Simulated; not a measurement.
# Ru4Ca4Sn4, PBE: a self-consistent calculation at fixed positions

Program: an electronic-structure code (development build), plane waves with its own PAW datasets. The cell is a known structure type with other elements put in, then strained and with its atoms displaced. It was generated, and needn't be a real material.

## Input

Lengths are in Å, energies in eV and positions fractional. Keys for the starting density, mixing and convergence are left out.

```yaml
crystal:
  lattice:
    - [7.769527, -0.021277, 0.015762]
    - [-0.012615, 4.677679, -0.004875]
    - [0.017527, -0.009143, 8.625453]
  atoms:
    - { symbol: Ru, position: [0.655944, 0.255588, 0.076935] }
    - { symbol: Ru, position: [0.846685, 0.68253, 0.563639] }
    - { symbol: Ru, position: [0.146787, 0.260551, 0.412636] }
    - { symbol: Ru, position: [0.34945, 0.732945, 0.939517] }
    - { symbol: Ca, position: [0.511133, 0.254444, 0.689587] }
    - { symbol: Ca, position: [0.991686, 0.763081, 0.207122] }
    - { symbol: Ca, position: [0.02332, 0.230957, 0.820736] }
    - { symbol: Ca, position: [0.500344, 0.76474, 0.32313] }
    - { symbol: Sn, position: [0.266902, 0.298734, 0.110218] }
    - { symbol: Sn, position: [0.236761, 0.777058, 0.573156] }
    - { symbol: Sn, position: [0.781944, 0.244494, 0.37919] }
    - { symbol: Sn, position: [0.698708, 0.768784, 0.87775] }
kpoints:
  mp_grid: { grid: [3, 4, 2], shift: [0.5, 0.0, 0.5] }
magnetization:
  spin_polarized: false
scf:
  occupations: { method: fermi_dirac }
  lower_state_search: "off"
hamiltonian:
  pseudopotentials: { kind: paw }
  xc: pbe
basis:
  ecutwfc: 420
```

## Result

- Free energy: -54879.5253 eV per cell, -4573.2938 eV per atom (its zero depends on the PAW datasets)
- Energy extrapolated to zero smearing: -54879.3071 eV per cell
- Valence electrons: 160
- k-points at the start of the run: 12
- Spin: not polarised

Electrons near each atom are the smooth valence density's integral over a sphere (radii in Å: Ru 1.40, Ca 1.40, Sn 1.40). The spheres may overlap, only waves up to 11 Å⁻¹ are summed, and the values aren't ionic charges.

| Atom | Electrons |
|---|---|
| Ru 1 | 14.79 |
| Ru 2 | 14.82 |
| Ru 3 | 14.89 |
| Ru 4 | 14.85 |
| Ca 5 | 8.39 |
| Ca 6 | 8.42 |
| Ca 7 | 8.34 |
| Ca 8 | 8.42 |
| Sn 9 | 12.32 |
| Sn 10 | 12.26 |
| Sn 11 | 12.34 |
| Sn 12 | 12.25 |

Long-wave Fourier components of the smooth valence density, as its integral over the cell times exp(-iG·r), in electrons:

| h k l | d, Å | Re | Im |
|---|---|---|---|
| 0 0 1 | 8.625 | -2.20 | -6.13 |
| 1 0 0 | 7.769 | -1.40 | -0.34 |
| 1 0 1 | 5.784 | -24.7 | -5.31 |
| 1 0 -1 | 5.761 | -21.0 | 3.77 |
| 0 1 0 | 4.678 | -5.84 | -0.85 |
| 0 0 2 | 4.313 | 19.4 | 5.45 |
| 0 1 -1 | 4.115 | 20.6 | -3.73 |
| 0 1 1 | 4.108 | -19.2 | -1.93 |
| 1 -1 0 | 4.017 | -2.18 | 4.51 |
| 1 1 0 | 3.998 | -0.26 | -4.56 |
| 2 0 0 | 3.885 | -25.4 | -3.85 |
| 1 0 2 | 3.777 | -6.75 | -3.45 |
| 1 0 -2 | 3.764 | 3.73 | -8.09 |
| 1 -1 1 | 3.647 | 3.70 | 11.4 |

This state isn't known to be the ground state.
